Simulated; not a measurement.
# Y2Ag2As2, a composed functional: a self-consistent calculation at fixed positions

Program: an electronic-structure code (development build), plane waves with its own PAW datasets. The cell is a known structure type with other elements put in, then strained and with its atoms displaced. It was generated, and needn't be a real material.

## Input

Lengths are in Å, energies in eV and positions fractional. Keys for the starting density, mixing and convergence are left out.

```yaml
crystal:
  lattice:
    - [4.495983, -0.011546, -0.006488]
    - [-2.257991, 3.857117, -0.002915]
    - [-0.011878, -0.01302, 8.161944]
  atoms:
    - { symbol: "Y", position: [0.001833, 0.025019, 0.983072] }
    - { symbol: "Y", position: [0.002127, 0.00698, 0.513602] }
    - { symbol: Ag, position: [0.295836, 0.63708, 0.744742] }
    - { symbol: Ag, position: [0.687582, 0.334419, 0.236714] }
    - { symbol: As, position: [0.295954, 0.634742, 0.230603] }
    - { symbol: As, position: [0.677273, 0.360954, 0.736655] }
kpoints:
  mp_grid: { grid: [5, 5, 3], shift: [0.5, 0.5, 0.0] }
magnetization:
  spin_polarized: false
scf:
  occupations: { method: fermi_dirac }
  lower_state_search: "off"
hamiltonian:
  pseudopotentials: { kind: paw }
  xc: { exchange: { rpbe: 0.75, slater: 0.25 }, correlation: lda }
basis:
  ecutwfc: 420
```

## Result

- Free energy: -32666.6312 eV per cell, -5444.4385 eV per atom (its zero depends on the PAW datasets)
- Energy extrapolated to zero smearing: -32666.5546 eV per cell
- Valence electrons: 90
- k-points at the start of the run: 38
- Spin: not polarised

Electrons near each atom are the smooth valence density's integral over a sphere (radii in Å: Y 1.40, Ag 1.40, As 1.40). The spheres may overlap, only waves up to 11 Å⁻¹ are summed, and the values aren't ionic charges.

| Atom | Electrons |
|---|---|
| Y 1 | 8.78 |
| Y 2 | 8.77 |
| Ag 3 | 18.30 |
| Ag 4 | 18.25 |
| As 5 | 14.18 |
| As 6 | 14.23 |

Long-wave Fourier components of the smooth valence density, as its integral over the cell times exp(-iG·r), in electrons:

| h k l | d, Å | Re | Im |
|---|---|---|---|
| 0 0 1 | 8.162 | 1.42 | 1.95 |
| 0 0 2 | 4.081 | -39.5 | -8.10 |
| 1 -1 0 | 3.892 | -14.5 | 1.05 |
| 1 0 0 | 3.874 | -4.91 | -1.40 |
| 0 1 0 | 3.851 | -19.0 | -3.10 |
| 1 -1 -1 | 3.514 | 2.61 | -2.01 |
| 1 -1 1 | 3.511 | -4.33 | 4.79 |
| 1 0 -1 | 3.506 | -6.09 | -1.42 |
| 1 0 1 | 3.494 | 5.50 | 0.22 |
| 0 1 -1 | 3.487 | 5.07 | 0.32 |
| 0 1 1 | 3.479 | -6.39 | -0.99 |
| 1 -1 -2 | 2.818 | 32.4 | -2.73 |
| 1 0 -2 | 2.816 | 23.9 | -1.70 |
| 1 -1 2 | 2.815 | 31.3 | 4.66 |

This state isn't known to be the ground state.
